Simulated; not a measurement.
# Rb, r2SCAN: a self-consistent calculation at fixed positions

Program: an electronic-structure code (development build), plane waves with its own PAW datasets. The cell is a known structure type with other elements put in, then strained and with its atoms displaced. It was generated, and needn't be a real material.

## Input

Lengths are in Å, energies in eV and positions fractional. Keys for the starting density, mixing and convergence are left out.

```yaml
crystal:
  lattice:
    - [-2.323893, 2.38649, 1.976657]
    - [2.451812, -2.345879, 2.082697]
    - [2.38082, 2.402806, -1.927333]
  atoms:
    - { symbol: Rb, position: [0.022592, 0.012945, 0.988981] }
kpoints:
  mp_grid: { grid: [6, 6, 5], shift: [0.0, 0.0, 0.5] }
magnetization:
  spin_polarized: false
scf:
  occupations: { method: fermi_dirac, width: 0.026 }
  lower_state_search: "off"
hamiltonian:
  pseudopotentials: { kind: paw }
  xc: r2scan
basis:
  ecutwfc: 500
```

## Result

- Free energy: -3277.4052 eV per cell, -3277.4052 eV per atom (its zero depends on the PAW datasets)
- Energy extrapolated to zero smearing: -3277.4034 eV per cell
- Valence electrons: 9
- k-points at the start of the run: 92
- Spin: not polarised

Electrons near each atom are the smooth valence density's integral over a sphere (radii in Å: Rb 1.40). The spheres may overlap, only waves up to 11 Å⁻¹ are summed, and the values aren't ionic charges.

| Atom | Electrons |
|---|---|
| Rb 1 | 7.49 |

Long-wave Fourier components of the smooth valence density, as its integral over the cell times exp(-iG·r), in electrons:

| h k l | d, Å | Re | Im |
|---|---|---|---|
| 0 0 1 | 3.438 | 4.76 | 0.33 |
| 1 -1 0 | 3.360 | 4.66 | -0.28 |
| 0 1 0 | 3.204 | 4.46 | -0.36 |
| 1 0 0 | 3.123 | 4.31 | -0.62 |
| 0 1 -1 | 3.064 | 4.21 | -0.64 |
| 1 0 -1 | 3.011 | 4.08 | -0.87 |
| 1 -1 -1 | 2.412 | 2.94 | -0.38 |
| 1 -1 1 | 2.394 | 2.91 | 0.03 |
| 1 1 -1 | 2.026 | 1.84 | -0.55 |
| 0 1 1 | 1.971 | 1.77 | -0.02 |
| 1 0 1 | 1.946 | 1.70 | -0.12 |
| 1 -2 0 | 1.927 | 1.64 | 0.03 |
| 1 -2 1 | 1.891 | 1.53 | 0.14 |
| 2 -1 0 | 1.874 | 1.46 | -0.30 |

This state isn't known to be the ground state.
